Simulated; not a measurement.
# Mn2Se2Ca2, a composed functional +U: a self-consistent calculation at fixed positions

Program: an electronic-structure code (development build), plane waves with its own PAW datasets. The cell is a known structure type with other elements put in, at an estimated volume. It was generated, and needn't be a real material.

## Input

Lengths are in Å, energies in eV and positions fractional. Keys for the starting density, mixing and convergence are left out.

```yaml
crystal:
  lattice:
    - [4.45417664, 0.0, 0.0]
    - [0.0, 4.45417664, 0.0]
    - [0.0, 0.0, 7.45707069]
  atoms:
    - { symbol: Mn, position: [0.0, 0.0, 0.0] }
    - { symbol: Mn, position: [0.5, 0.5, 0.0] }
    - { symbol: Se, position: [0.0, 0.5, 0.737] }
    - { symbol: Se, position: [0.5, 0.0, 0.263] }
    - { symbol: Ca, position: [0.0, 0.5, 0.168] }
    - { symbol: Ca, position: [0.5, 0.0, 0.832] }
kpoints:
  mp_grid: { grid: [4, 4, 3], shift: [0.5, 0.5, 0.0] }
magnetization:
  spin_polarized: true
scf:
  occupations: { method: fermi_dirac }
hamiltonian:
  pseudopotentials: { kind: paw }
  xc: { exchange: r2scan, correlation: pbesol }
  hubbard:
    projectors: all-electron-ortho-atomic
    sites: [{ species: Mn, l: d, u: 6.77, j: 0.96 }]
basis:
  ecutwfc: 500
```

## Result

- Free energy: -22430.1631 eV per cell, -3738.3605 eV per atom (its zero depends on the PAW datasets)
- Energy extrapolated to zero smearing: -22430.1404 eV per cell
- Valence electrons: 82
- k-points at the start of the run: 24 (the crystal's symmetry wasn't imposed)
- Spin: collinear
- Total spin moment of the cell: about 9.9 μB

Electrons near each atom are the smooth valence density's integral over a sphere (radii in Å: Mn 1.40, Se 1.40, Ca 1.40). The spheres may overlap, only waves up to 11 Å⁻¹ are summed, and the values aren't ionic charges. The spin moments are the program's own, from other spheres that don't overlap.

| Atom | Electrons | Spin moment, μB |
|---|---|---|
| Mn 1 | 14.38 | 3.86 |
| Mn 2 | 14.38 | 3.86 |
| Se 3 | 15.01 | 0.18 |
| Se 4 | 15.01 | 0.18 |
| Ca 5 | 8.72 | 0.19 |
| Ca 6 | 8.72 | 0.19 |

Long-wave Fourier components of the smooth valence density, as its integral over the cell times exp(-iG·r), in electrons:

| h k l | d, Å | Re | Im |
|---|---|---|---|
| 0 0 1 | 7.457 | 34.2 | 0.00 |
| 0 1 1 | 3.824 | 0.00 | -13.5 |
| 0 1 -1 | 3.824 | 0.00 | 13.5 |
| 1 0 1 | 3.824 | 0.00 | 13.5 |
| 1 0 -1 | 3.824 | 0.00 | -13.5 |
| 0 0 2 | 3.728 | -7.46 | 0.00 |
| 1 1 0 | 3.150 | -12.7 | 0.00 |
| 1 -1 0 | 3.150 | -12.7 | 0.00 |
| 1 1 1 | 2.901 | 16.7 | 0.00 |
| 1 1 -1 | 2.901 | 16.7 | 0.00 |
| 1 -1 1 | 2.901 | 16.7 | 0.00 |
| 1 -1 -1 | 2.901 | 16.7 | 0.00 |
| 0 1 2 | 2.859 | 0.00 | 12.8 |
| 0 1 -2 | 2.859 | 0.00 | -12.8 |

This state isn't known to be the ground state.
